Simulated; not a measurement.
# Cs4W2As4, r2SCAN: a self-consistent calculation at fixed positions

Program: an electronic-structure code (development build), plane waves with its own PAW datasets. The cell is a known structure type with other elements put in, then strained and with its atoms displaced. It was generated, and needn't be a real material.

## Input

Lengths are in Å, energies in eV and positions fractional. Keys for the starting density, mixing and convergence are left out.

```yaml
crystal:
  lattice:
    - [0.006314, -0.009502, 6.771197]
    - [7.190134, -3.856552, 3.397537]
    - [6.910305, 3.338136, -3.384228]
  atoms:
    - { symbol: Cs, position: [0.347448, 0.016754, 0.683319] }
    - { symbol: Cs, position: [0.697093, 0.981012, 0.325472] }
    - { symbol: Cs, position: [0.177373, 0.710361, 0.011817] }
    - { symbol: Cs, position: [0.858841, 0.321544, 0.996333] }
    - { symbol: W, position: [0.273775, 0.507896, 0.480714] }
    - { symbol: W, position: [0.716071, 0.480756, 0.494523] }
    - { symbol: As, position: [0.363733, 0.73909, 0.460934] }
    - { symbol: As, position: [0.769588, 0.171807, 0.64376] }
    - { symbol: As, position: [0.211959, 0.384328, 0.819665] }
    - { symbol: As, position: [0.776642, 0.656511, 0.195726] }
kpoints:
  mp_grid: { grid: [4, 3, 3], shift: [0.0, 0.5, 0.0] }
magnetization:
  spin_polarized: false
scf:
  occupations: { method: fermi_dirac }
  lower_state_search: "off"
hamiltonian:
  pseudopotentials: { kind: paw }
  xc: r2scan
basis:
  ecutwfc: 500
```

## Result

- Free energy: -62996.4017 eV per cell, -6299.6402 eV per atom (its zero depends on the PAW datasets)
- Energy extrapolated to zero smearing: -62996.3325 eV per cell
- Valence electrons: 124
- k-points at the start of the run: 19
- Spin: not polarised

Electrons near each atom are the smooth valence density's integral over a sphere (radii in Å: Cs 1.40, W 1.40, As 1.40). The spheres may overlap, only waves up to 11 Å⁻¹ are summed, and the values aren't ionic charges.

| Atom | Electrons |
|---|---|
| Cs 1 | 6.72 |
| Cs 2 | 6.72 |
| Cs 3 | 6.74 |
| Cs 4 | 6.71 |
| W 5 | 12.28 |
| W 6 | 12.37 |
| As 7 | 14.46 |
| As 8 | 14.24 |
| As 9 | 13.92 |
| As 10 | 14.12 |

Long-wave Fourier components of the smooth valence density, as its integral over the cell times exp(-iG·r), in electrons:

| h k l | d, Å | Re | Im |
|---|---|---|---|
| 0 1 1 | 7.035 | 37.8 | 0.78 |
| 0 1 0 | 6.591 | -27.5 | 3.60 |
| 0 0 1 | 6.204 | -27.3 | 4.90 |
| 1 1 0 | 6.106 | 6.69 | -1.36 |
| 1 0 -1 | 6.097 | 3.10 | -3.80 |
| 1 1 -1 | 4.930 | -14.8 | -2.94 |
| 1 0 0 | 4.916 | -4.62 | 3.16 |
| 1 2 0 | 4.141 | 16.1 | 0.22 |
| 1 -1 -1 | 4.128 | 21.7 | -1.02 |
| 0 2 1 | 4.067 | -27.3 | 11.3 |
| 1 0 -2 | 3.941 | -32.7 | -8.61 |
| 1 1 1 | 3.938 | -28.9 | 9.73 |
| 1 2 1 | 3.859 | 3.99 | 2.80 |
| 1 -1 -2 | 3.853 | -1.47 | -0.50 |

This state isn't known to be the ground state.
